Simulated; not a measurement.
# Ge2Nd2Rh2, r2SCAN: a self-consistent calculation at fixed positions

Program: an electronic-structure code (development build), plane waves with its own PAW datasets. The cell is a known structure type with other elements put in, at an estimated volume. It was generated, and needn't be a real material.

## Input

Lengths are in Å, energies in eV and positions fractional. Keys for the starting density, mixing and convergence are left out.

```yaml
crystal:
  lattice:
    - [4.21156581, 0.0, 0.0]
    - [0.0, 4.21156581, 0.0]
    - [0.0, 0.0, 6.90228839]
  atoms:
    - { symbol: Ge, position: [0.0, 0.5, 0.81], spin: 0.0 }
    - { symbol: Ge, position: [0.5, 0.0, 0.19], spin: 0.0 }
    - { symbol: Nd, position: [0.0, 0.5, 0.31], spin: 3.0 }
    - { symbol: Nd, position: [0.5, 0.0, 0.69], spin: 3.0 }
    - { symbol: Rh, position: [0.0, 0.0, 0.0], spin: 1.0 }
    - { symbol: Rh, position: [0.5, 0.5, 0.0], spin: 1.0 }
kpoints:
  mp_grid: { grid: [4, 4, 3], shift: [0.5, 0.5, 0.0] }
magnetization:
  spin_polarized: true
scf:
  occupations: { method: fermi_dirac }
hamiltonian:
  pseudopotentials: { kind: paw }
  xc: r2scan
basis:
  ecutwfc: 500
```

## Result

- Free energy: -36132.2279 eV per cell, -6022.0380 eV per atom (its zero depends on the PAW datasets)
- Energy extrapolated to zero smearing: -36132.1233 eV per cell
- Valence electrons: 90
- k-points at the start of the run: 24 (the crystal's symmetry wasn't imposed)
- Spin: collinear
- Total spin moment of the cell: about 6.8 μB

Electrons near each atom are the smooth valence density's integral over a sphere (radii in Å: Ge 1.40, Nd 1.40, Rh 1.40). The spheres may overlap, only waves up to 11 Å⁻¹ are summed, and the values aren't ionic charges. The spin moments are the program's own, from other spheres that don't overlap.

| Atom | Electrons | Spin moment, μB |
|---|---|---|
| Ge 1 | 13.35 | -0.02 |
| Ge 2 | 13.35 | -0.02 |
| Nd 3 | 11.62 | 3.27 |
| Nd 4 | 11.62 | 3.26 |
| Rh 5 | 16.63 | -0.03 |
| Rh 6 | 16.63 | -0.03 |

Long-wave Fourier components of the smooth valence density, as the integral over the cell of the density times exp(-iG·r), in electrons:

| h k l | d, Å | Re | Im |
|---|---|---|---|
| 0 0 1 | 6.902 | 31.8 | 0.00 |
| 0 1 1 | 3.595 | -0.01 | -4.94 |
| 0 1 -1 | 3.595 | -0.01 | 4.94 |
| 1 0 1 | 3.595 | -0.02 | 4.94 |
| 1 0 -1 | 3.595 | -0.02 | -4.94 |
| 0 0 2 | 3.451 | -3.01 | 0.02 |
| 1 1 0 | 2.978 | -10.9 | 0.00 |
| 1 -1 0 | 2.978 | -10.9 | 0.00 |
| 1 1 1 | 2.734 | 17.4 | 0.00 |
| 1 1 -1 | 2.734 | 17.4 | 0.01 |
| 1 -1 1 | 2.734 | 17.4 | 0.00 |
| 1 -1 -1 | 2.734 | 17.4 | 0.01 |
| 0 1 2 | 2.669 | 0.01 | -19.9 |
| 0 1 -2 | 2.669 | 0.01 | 19.9 |

This state isn't known to be the ground state. An open f shell has many self-consistent states, and a run often ends in a higher one.
